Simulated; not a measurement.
# Ni4Th2, PBEsol: a self-consistent calculation at fixed positions

Program: an electronic-structure code (development build), plane waves with its own PAW datasets. The cell matches entry 2310903 of the Crystallography Open Database, at 1.006 times its volume per atom.

## Input

Lengths are in Å, energies in eV and positions fractional. Keys for the starting density, mixing and convergence are left out.

```yaml
crystal:
  lattice:
    - [1.978729, 3.427259, 3.837231]
    - [-1.978729, 3.427259, 0.0]
    - [1.978729, 3.427259, -3.837231]
  atoms:
    - { symbol: Ni, position: [0.41665, 0.3334, 0.91665], spin: 2, spin_axis: [-0.37955, -0.63008, -0.67745] }
    - { symbol: Ni, position: [0.91665, 0.3334, 0.41665], spin: 2, spin_axis: [-0.40714, -0.82237, 0.39743] }
    - { symbol: Ni, position: [0.0833, 0.6667, 0.5833], spin: 2, spin_axis: [-0.54956, -0.04492, 0.83425] }
    - { symbol: Ni, position: [0.5833, 0.6667, 0.0833], spin: 2, spin_axis: [-0.14227, -0.98977, 0.01045] }
    - { symbol: Th, position: [0.0, 0.0, 0.0] }
    - { symbol: Th, position: [0.5, 0.0, 0.5] }
kpoints:
  mp_grid: { grid: [4, 5, 4], shift: [0.0, 0.5, 0.0] }
magnetization:
  noncollinear: true
  spin_orbit: false
scf:
  occupations: { method: fermi_dirac }
hamiltonian:
  pseudopotentials: { kind: paw }
  xc: pbesol
basis:
  ecutwfc: 420
```

## Result

- Free energy: -49334.5900 eV per cell, -8222.4317 eV per atom (its zero depends on the PAW datasets)
- Energy extrapolated to zero smearing: -49334.5004 eV per cell
- Valence electrons: 96
- k-points at the start of the run: 50
- Spin: spinor wavefunctions, with every site's spin moment under 0.01 μB

Electrons near each atom are the smooth valence density's integral over a sphere (radii in Å: Ni 1.38, Th 1.40). The spheres may overlap, only waves up to 11 Å⁻¹ are summed, and the values aren't ionic charges.

| Atom | Electrons |
|---|---|
| Ni 1 | 18.02 |
| Ni 2 | 18.02 |
| Ni 3 | 18.02 |
| Ni 4 | 18.02 |
| Th 5 | 8.60 |
| Th 6 | 8.60 |

Long-wave Fourier components of the smooth valence density, as its integral over the cell times exp(-iG·r), in electrons:

| h k l | d, Å | Re | Im |
|---|---|---|---|
| 1 0 -1 | 3.837 | -48.7 | 0.00 |
| 0 1 0 | 3.427 | -19.1 | 0.01 |
| 1 0 1 | 3.427 | -19.1 | -0.01 |
| 1 1 1 | 3.427 | -19.1 | 0.00 |
| 0 0 2 | 2.556 | 30.1 | 0.01 |
| 1 1 -1 | 2.556 | 30.1 | -0.01 |
| 1 -1 -1 | 2.556 | 30.1 | 0.01 |
| 2 0 0 | 2.556 | 30.1 | 0.01 |
| 0 1 2 | 2.556 | 30.1 | 0.00 |
| 2 1 0 | 2.556 | 30.1 | 0.00 |
| 1 -1 1 | 1.979 | 43.3 | 0.03 |
| 1 2 1 | 1.979 | 43.3 | -0.01 |
| 2 1 2 | 1.979 | 43.3 | 0.01 |
| 2 0 -2 | 1.919 | 41.7 | 0.00 |

This state isn't known to be the ground state.
